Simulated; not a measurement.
# Cs2Pr2Cd2Te6, PBE: a self-consistent calculation at fixed positions

Program: an electronic-structure code (development build), plane waves with its own PAW datasets. The cell is a known structure type with other elements put in, then strained and with its atoms displaced. It was generated, and needn't be a real material.

## Input

Lengths are in Å, energies in eV and positions fractional. Keys for the starting density, mixing and convergence are left out.

```yaml
crystal:
  lattice:
    - [4.261057, -0.007434, 0.036512]
    - [2.144354, -8.187937, 0.102184]
    - [-0.095629, 0.118198, -11.69496]
  atoms:
    - { symbol: Cs, position: [0.737643, 0.509412, 0.76919] }
    - { symbol: Cs, position: [0.32196, 0.483094, 0.240335] }
    - { symbol: Pr, position: [0.013446, 0.984216, 0.484526] }
    - { symbol: Pr, position: [0.00213, 0.984714, 0.991134] }
    - { symbol: Cd, position: [0.474174, 0.108371, 0.740983] }
    - { symbol: Cd, position: [0.535479, 0.92331, 0.253305] }
    - { symbol: Te, position: [0.379232, 0.244172, 0.565098] }
    - { symbol: Te, position: [0.644292, 0.765612, 0.053174] }
    - { symbol: Te, position: [0.614413, 0.730973, 0.456226] }
    - { symbol: Te, position: [0.394174, 0.237518, 0.936188] }
    - { symbol: Te, position: [0.047087, 0.864163, 0.754904] }
    - { symbol: Te, position: [0.896094, 0.139281, 0.271088] }
kpoints:
  mp_grid: { grid: [5, 3, 2], shift: [0.0, 0.0, 0.0] }
magnetization:
  spin_polarized: false
scf:
  occupations: { method: fermi_dirac }
  lower_state_search: "off"
hamiltonian:
  pseudopotentials: { kind: paw }
  xc: pbe
basis:
  ecutwfc: 420
```

## Result

- Free energy: -83607.9477 eV per cell, -6967.3290 eV per atom (its zero depends on the PAW datasets)
- Energy extrapolated to zero smearing: -83607.4329 eV per cell
- Valence electrons: 180
- k-points at the start of the run: 16
- Spin: not polarised

Electrons near each atom are the smooth valence density's integral over a sphere (radii in Å: Cs 1.40, Pr 1.40, Cd 1.40, Te 1.40). The spheres may overlap, only waves up to 11 Å⁻¹ are summed, and the values aren't ionic charges.

| Atom | Electrons |
|---|---|
| Cs 1 | 6.71 |
| Cs 2 | 6.71 |
| Pr 3 | 10.53 |
| Pr 4 | 10.57 |
| Cd 5 | 19.13 |
| Cd 6 | 18.88 |
| Te 7 | 14.37 |
| Te 8 | 14.34 |
| Te 9 | 14.23 |
| Te 10 | 14.34 |
| Te 11 | 14.26 |
| Te 12 | 14.31 |

Long-wave Fourier components of the smooth valence density, as its integral over the cell times exp(-iG·r), in electrons:

| h k l | d, Å | Re | Im |
|---|---|---|---|
| 0 0 1 | 11.692 | -1.77 | 2.50 |
| 0 1 0 | 8.183 | 59.3 | -1.58 |
| 0 1 -1 | 6.769 | -16.7 | 3.46 |
| 0 1 1 | 6.641 | 17.2 | 0.50 |
| 0 0 2 | 5.846 | -13.5 | 5.55 |
| 0 1 -2 | 4.803 | -15.9 | 5.00 |
| 0 1 2 | 4.712 | -13.8 | 10.3 |
| 1 1 0 | 4.126 | -23.0 | 8.89 |
| 1 0 0 | 4.120 | -31.1 | 6.02 |
| 0 2 0 | 4.091 | -12.9 | -2.02 |
| 1 1 -1 | 3.917 | 20.1 | 7.12 |
| 1 0 -1 | 3.899 | -17.3 | 0.94 |
| 0 0 3 | 3.897 | 3.42 | 2.00 |
| 0 2 -1 | 3.886 | -6.98 | 13.9 |

This state isn't known to be the ground state.
